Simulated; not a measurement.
# LaO6Ba2Ru, r2SCAN: a self-consistent calculation at fixed positions

Program: an electronic-structure code (development build), plane waves with its own PAW datasets. The cell is strained, with displaced atoms. It was generated, and needn't be a real material.

## Input

Lengths are in Å, energies in eV and positions fractional. Keys for the starting density, mixing and convergence are left out.

```yaml
crystal:
  lattice:
    - [2.98727, 3.037919, 4.268501]
    - [3.000974, -3.054138, 4.287506]
    - [6.050981, -0.010473, -0.009436]
  atoms:
    - { symbol: La, position: [0.508981, 0.493901, 0.995451] }
    - { symbol: O, position: [0.212808, 0.749077, 0.304563] }
    - { symbol: O, position: [0.779718, 0.259203, 0.717888] }
    - { symbol: O, position: [0.801269, 0.239989, 0.252096] }
    - { symbol: O, position: [0.180821, 0.75765, 0.784874] }
    - { symbol: Ba, position: [0.773232, 0.737057, 0.248693] }
    - { symbol: Ba, position: [0.25461, 0.251278, 0.76152] }
    - { symbol: Ru, position: [0.995457, 0.001125, 0.510128] }
    - { symbol: O, position: [0.254844, 0.190364, 0.27671] }
    - { symbol: O, position: [0.749475, 0.812275, 0.712406] }
kpoints:
  mp_grid: { grid: [4, 4, 4], shift: [0.0, 0.0, 0.5] }
magnetization:
  spin_polarized: false
scf:
  occupations: { method: fermi_dirac, width: 0.1031 }
  lower_state_search: "off"
hamiltonian:
  pseudopotentials: { kind: paw }
  xc: r2scan
basis:
  ecutwfc: 500
```

## Result

- Free energy: -27505.6042 eV per cell, -2750.5604 eV per atom (its zero depends on the PAW datasets)
- Energy extrapolated to zero smearing: -27505.4642 eV per cell
- Valence electrons: 83
- k-points at the start of the run: 32
- Spin: not polarised

Electrons near each atom are the smooth valence density's integral over a sphere (radii in Å: La 1.40, O 0.95, Ba 1.40, Ru 1.40). The spheres may overlap, only waves up to 11 Å⁻¹ are summed, and the values aren't ionic charges.

| Atom | Electrons |
|---|---|
| La 1 | 8.43 |
| O 2 | 5.67 |
| O 3 | 5.71 |
| O 4 | 5.70 |
| O 5 | 5.70 |
| Ba 6 | 7.34 |
| Ba 7 | 7.33 |
| Ru 8 | 15.90 |
| O 9 | 5.69 |
| O 10 | 5.72 |

Long-wave Fourier components of the smooth valence density, as the integral over the cell of the density times exp(-iG·r), in electrons:

| h k l | d, Å | Re | Im |
|---|---|---|---|
| 0 1 0 | 4.973 | 9.34 | -0.40 |
| 0 0 1 | 4.963 | -9.03 | 0.97 |
| 1 0 0 | 4.955 | 12.5 | 0.97 |
| 1 1 1 | 4.921 | -10.4 | 0.79 |
| 0 1 1 | 4.302 | -17.8 | 0.34 |
| 1 0 1 | 4.284 | -18.0 | -1.06 |
| 1 1 0 | 4.283 | 17.8 | 1.55 |
| 1 -1 0 | 3.046 | 11.6 | -1.83 |
| 0 1 -1 | 3.043 | -12.6 | -0.64 |
| 1 0 -1 | 3.041 | -11.4 | -1.21 |
| 1 2 1 | 3.030 | -12.6 | 0.11 |
| 1 1 2 | 3.025 | 11.9 | 1.58 |
| 2 1 1 | 3.015 | -12.7 | 1.96 |
| 1 -1 -1 | 2.597 | -3.29 | -1.57 |

This state isn't known to be the ground state.
